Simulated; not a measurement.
# O6F2Be4Si2, PBE: a self-consistent calculation at fixed positions

Program: an electronic-structure code (development build), plane waves with its own PAW datasets. The cell is a known structure type with other elements put in, then strained and with its atoms displaced. It was generated, and needn't be a real material.

## Input

Lengths are in Å, energies in eV and positions fractional. Keys for the starting density, mixing and convergence are left out.

```yaml
crystal:
  lattice:
    - [4.02633, 2.380539, -0.027265]
    - [4.045683, -2.414052, 0.007872]
    - [2.703896, 0.054681, -8.860383]
  atoms:
    - { symbol: O, position: [0.04683, 0.94703, 0.249917] }
    - { symbol: O, position: [0.946215, 0.053429, 0.755605] }
    - { symbol: F, position: [0.514747, 0.011652, 0.003139] }
    - { symbol: F, position: [0.998689, 0.503049, 0.491374] }
    - { symbol: Be, position: [0.424702, 0.947259, 0.180172] }
    - { symbol: Be, position: [0.054328, 0.57135, 0.320849] }
    - { symbol: Be, position: [0.560291, 0.064942, 0.814542] }
    - { symbol: Be, position: [0.957926, 0.416989, 0.679163] }
    - { symbol: Si, position: [0.735479, 0.25844, 0.264479] }
    - { symbol: Si, position: [0.258584, 0.750233, 0.749825] }
    - { symbol: O, position: [0.546588, 0.775074, 0.749028] }
    - { symbol: O, position: [0.256858, 0.437079, 0.738491] }
    - { symbol: O, position: [0.433239, 0.264008, 0.242794] }
    - { symbol: O, position: [0.753292, 0.575615, 0.253538] }
kpoints:
  mp_grid: { grid: [5, 5, 2], shift: [0.5, 0.0, 0.0] }
magnetization:
  spin_polarized: false
scf:
  occupations: { method: fermi_dirac }
  lower_state_search: "off"
hamiltonian:
  pseudopotentials: { kind: paw }
  xc: pbe
basis:
  ecutwfc: 420
```

## Result

- Free energy: -6671.9529 eV per cell, -476.5681 eV per atom (its zero depends on the PAW datasets)
- Energy extrapolated to zero smearing: -6671.9063 eV per cell
- Valence electrons: 66
- k-points at the start of the run: 26
- Spin: not polarised

Electrons near each atom are the smooth valence density's integral over a sphere (radii in Å: O 0.95, F 0.96, Be 1.31, Si 1.40). The spheres may overlap, only waves up to 11 Å⁻¹ are summed, and the values aren't ionic charges.

| Atom | Electrons |
|---|---|
| O 1 | 6.00 |
| O 2 | 6.02 |
| F 3 | 6.78 |
| F 4 | 6.80 |
| Be 5 | 3.57 |
| Be 6 | 4.19 |
| Be 7 | 3.49 |
| Be 8 | 3.21 |
| Si 9 | 8.22 |
| Si 10 | 8.74 |
| O 11 | 6.05 |
| O 12 | 5.98 |
| O 13 | 6.00 |
| O 14 | 5.97 |

Long-wave Fourier components of the smooth valence density, as its integral over the cell times exp(-iG·r), in electrons:

| h k l | d, Å | Re | Im |
|---|---|---|---|
| 0 0 1 | 8.853 | -0.53 | -0.53 |
| 0 0 2 | 4.427 | -25.3 | 0.16 |
| 0 1 0 | 4.094 | 0.78 | -0.13 |
| 1 0 0 | 4.050 | -0.18 | 0.08 |
| 1 1 1 | 3.992 | 0.75 | 1.48 |
| 1 0 1 | 3.940 | -7.37 | -0.35 |
| 0 1 1 | 3.938 | 9.15 | 0.90 |
| 1 1 0 | 3.857 | -8.68 | 1.89 |
| 0 1 -1 | 3.528 | 17.4 | -1.88 |
| 1 0 -1 | 3.470 | -17.7 | 1.24 |
| 1 1 2 | 3.455 | -15.1 | 1.00 |
| 1 0 2 | 3.272 | -1.41 | 2.61 |
| 0 1 2 | 3.247 | -1.22 | -0.79 |
| 1 1 -1 | 3.207 | -0.27 | 0.30 |

This state isn't known to be the ground state.
